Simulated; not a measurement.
# Ta2S4Sn2, r2SCAN: a self-consistent calculation at fixed positions

Program: an electronic-structure code (development build), plane waves with its own PAW datasets. The cell is a known structure type with other elements put in, at an estimated volume, with no exact symmetry. It was generated, and needn't be a real material.

## Input

Lengths are in Å, energies in eV and positions fractional. Keys for the starting density, mixing and convergence are left out.

```yaml
crystal:
  lattice:
    - [1.69127449, 2.84943166, -0.01677221]
    - [-1.67792843, 2.84172562, 0.02256617]
    - [-0.20747261, 0.0176452, 17.06253005]
  atoms:
    - { symbol: Ta, position: [0.334888, 0.341577, 0.242757] }
    - { symbol: Ta, position: [0.702693, 0.656318, 0.750561] }
    - { symbol: S, position: [0.003896, 0.976957, 0.163294] }
    - { symbol: S, position: [0.954146, 0.946848, 0.65481] }
    - { symbol: S, position: [0.003179, 0.97744, 0.335468] }
    - { symbol: S, position: [0.023897, 0.000873, 0.843496] }
    - { symbol: Sn, position: [0.982423, 0.972876, 0.001899] }
    - { symbol: Sn, position: [0.998227, 0.938829, 0.505878] }
kpoints:
  mp_grid: { grid: [6, 6, 1], shift: [0.0, 0.0, 0.5] }
magnetization:
  spin_polarized: false
scf:
  occupations: { method: fermi_dirac, width: 0.0113 }
  lower_state_search: "off"
hamiltonian:
  pseudopotentials: { kind: paw }
  xc: r2scan
basis:
  ecutwfc: 500
```

## Result

- Free energy: -35595.6289 eV per cell, -4449.4536 eV per atom (its zero depends on the PAW datasets)
- Energy extrapolated to zero smearing: -35595.6282 eV per cell
- Valence electrons: 78
- k-points at the start of the run: 20
- Spin: not polarised

Electrons near each atom are the smooth valence density's integral over a sphere (radii in Å: Ta 1.40, S 1.32, Sn 1.40). The spheres may overlap, only waves up to 11 Å⁻¹ are summed, and the values aren't ionic charges.

| Atom | Electrons |
|---|---|
| Ta 1 | 11.57 |
| Ta 2 | 11.35 |
| S 3 | 5.79 |
| S 4 | 5.63 |
| S 5 | 5.53 |
| S 6 | 5.55 |
| Sn 7 | 12.10 |
| Sn 8 | 12.12 |

Long-wave Fourier components of the smooth valence density, as the integral over the cell of the density times exp(-iG·r), in electrons:

| h k l | d, Å | Re | Im |
|---|---|---|---|
| 0 0 1 | 17.059 | 0.61 | 0.02 |
| 0 0 2 | 8.530 | -7.02 | -2.30 |
| 0 0 3 | 5.686 | -1.48 | 2.24 |
| 0 0 4 | 4.265 | 28.2 | -0.71 |
| 0 0 5 | 3.412 | 2.04 | 0.76 |
| 1 0 0 | 2.905 | 20.4 | 1.74 |
| 0 1 0 | 2.893 | 17.7 | 5.68 |
| 1 0 -1 | 2.873 | 11.5 | -1.33 |
| 0 1 1 | 2.862 | -10.1 | -2.37 |
| 1 0 1 | 2.854 | -11.7 | 1.22 |
| 1 1 0 | 2.846 | 16.9 | 7.54 |
| 0 0 6 | 2.843 | 12.7 | -3.54 |
| 0 1 -1 | 2.842 | 10.7 | -2.12 |
| 1 1 1 | 2.808 | 9.99 | -3.02 |

This state isn't known to be the ground state.
